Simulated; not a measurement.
# Ni12As12Se12, a composed functional: a self-consistent calculation at fixed positions

Program: an electronic-structure code (development build), plane waves with its own PAW datasets. The cell is a slab in vacuum. It was generated, and needn't be a real material.

## Input

Lengths are in Å, energies in eV and positions fractional. Keys for the starting density, mixing and convergence are left out.

```yaml
crystal:
  lattice:
    - [5.782827, 0.0, 0.0]
    - [-0.082084, -5.820589, 0.0]
    - [0.0, 0.0, 34.41199179]
  atoms:
    - { symbol: Ni, position: [0.988246, 0.993033, 0.33778765] }
    - { symbol: Ni, position: [0.017918, 0.995339, 0.51227517] }
    - { symbol: Ni, position: [0.010694, 0.981632, 0.6816553] }
    - { symbol: Ni, position: [0.496482, 0.992867, 0.24700692] }
    - { symbol: Ni, position: [0.49834, 0.003354, 0.42252331] }
    - { symbol: Ni, position: [0.497323, 0.002604, 0.60108033] }
    - { symbol: Ni, position: [0.999993, 0.509118, 0.24833653] }
    - { symbol: Ni, position: [0.002042, 0.496723, 0.42193991] }
    - { symbol: Ni, position: [0.019108, 0.488985, 0.59518526] }
    - { symbol: Ni, position: [0.500468, 0.489765, 0.33250462] }
    - { symbol: Ni, position: [0.502149, 0.494468, 0.50932123] }
    - { symbol: Ni, position: [0.4911, 0.501657, 0.68364143] }
    - { symbol: As, position: [0.630409, 0.605551, 0.26692171] }
    - { symbol: As, position: [0.634538, 0.618856, 0.44477322] }
    - { symbol: As, position: [0.632141, 0.601877, 0.61616434] }
    - { symbol: As, position: [0.131682, 0.37743, 0.31454505] }
    - { symbol: As, position: [0.129472, 0.377141, 0.48798186] }
    - { symbol: As, position: [0.130481, 0.392796, 0.66386156] }
    - { symbol: As, position: [0.372777, 0.885011, 0.35696301] }
    - { symbol: As, position: [0.398851, 0.865944, 0.53010359] }
    - { symbol: As, position: [0.379837, 0.861614, 0.70563129] }
    - { symbol: As, position: [0.872006, 0.117795, 0.40167915] }
    - { symbol: As, position: [0.888626, 0.124669, 0.57380066] }
    - { symbol: As, position: [0.896225, 0.105481, 0.74878566] }
    - { symbol: Se, position: [0.360123, 0.364673, 0.40084249] }
    - { symbol: Se, position: [0.376224, 0.361638, 0.57700258] }
    - { symbol: Se, position: [0.398597, 0.368638, 0.75299308] }
    - { symbol: Se, position: [0.892033, 0.63119, 0.35782304] }
    - { symbol: Se, position: [0.891399, 0.619247, 0.52681122] }
    - { symbol: Se, position: [0.910862, 0.616784, 0.7039037] }
    - { symbol: Se, position: [0.609185, 0.129618, 0.31598396] }
    - { symbol: Se, position: [0.617373, 0.11438, 0.49000039] }
    - { symbol: Se, position: [0.659313, 0.115123, 0.66098224] }
    - { symbol: Se, position: [0.10337, 0.908228, 0.26924401] }
    - { symbol: Se, position: [0.122691, 0.873755, 0.44128713] }
    - { symbol: Se, position: [0.11406, 0.889052, 0.61371165] }
kpoints:
  mp_grid: { grid: [3, 3, 1], shift: [0.5, 0.0, 0.0] }
magnetization:
  spin_polarized: false
scf:
  occupations: { method: fermi_dirac }
  lower_state_search: "off"
hamiltonian:
  pseudopotentials: { kind: paw }
  xc: { exchange: { slater: 0.68, b88: 0.32 }, correlation: lyp }
efield:
  axis: 3
  dipole_correction: true
basis:
  ecutwfc: 420
```

## Result

- Free energy: -191322.3042 eV per cell, -5314.5084 eV per atom (its zero depends on the PAW datasets)
- Energy extrapolated to zero smearing: -191321.9490 eV per cell
- Valence electrons: 588
- k-points at the start of the run: 5
- Spin: not polarised

Electrons near each atom are the smooth valence density's integral over a sphere (radii in Å: Ni 1.38, As 1.40, Se 1.40). The spheres may overlap, only waves up to 11 Å⁻¹ are summed, and the values aren't ionic charges.

| Atom | Electrons |
|---|---|
| Ni 1 | 17.95 |
| Ni 2 | 17.88 |
| Ni 3 | 17.96 |
| Ni 4 | 17.24 |
| Ni 5 | 17.92 |
| Ni 6 | 17.87 |
| Ni 7 | 17.35 |
| Ni 8 | 18.00 |
| Ni 9 | 17.92 |
| Ni 10 | 17.90 |
| Ni 11 | 17.94 |
| Ni 12 | 17.83 |
| As 13 | 13.88 |
| As 14 | 13.98 |
| As 15 | 14.01 |
| As 16 | 14.03 |
| As 17 | 14.10 |
| As 18 | 14.16 |
| As 19 | 14.05 |
| As 20 | 14.11 |
| As 21 | 13.85 |
| As 22 | 14.10 |
| As 23 | 14.15 |
| As 24 | 13.51 |
| Se 25 | 15.08 |
| Se 26 | 15.19 |
| Se 27 | 14.66 |
| Se 28 | 15.12 |
| Se 29 | 15.15 |
| Se 30 | 15.10 |
| Se 31 | 15.15 |
| Se 32 | 15.14 |
| Se 33 | 15.10 |
| Se 34 | 14.88 |
| Se 35 | 15.12 |
| Se 36 | 15.17 |

Long-wave Fourier components of the smooth valence density, as its integral over the cell times exp(-iG·r), in electrons:

| h k l | d, Å | Re | Im |
|---|---|---|---|
| 0 0 1 | 34.412 | -355 | -14.9 |
| 0 0 2 | 17.206 | -23.2 | -2.21 |
| 0 0 3 | 11.471 | 108 | 15.8 |
| 0 0 4 | 8.603 | 20.6 | 3.96 |
| 0 0 5 | 6.882 | -50.1 | -16.0 |
| 0 1 0 | 5.821 | 1.76 | -2.46 |
| 1 0 0 | 5.782 | 6.81 | -6.74 |
| 0 1 1 | 5.739 | 14.7 | -1.18 |
| 0 1 -1 | 5.739 | -17.6 | 3.87 |
| 0 0 6 | 5.735 | -18.4 | -9.03 |
| 1 0 1 | 5.702 | -2.05 | 4.80 |
| 1 0 -1 | 5.702 | -8.13 | 3.70 |
| 0 1 2 | 5.514 | 4.24 | -0.73 |
| 0 1 -2 | 5.514 | -3.80 | -3.01 |

This state isn't known to be the ground state.
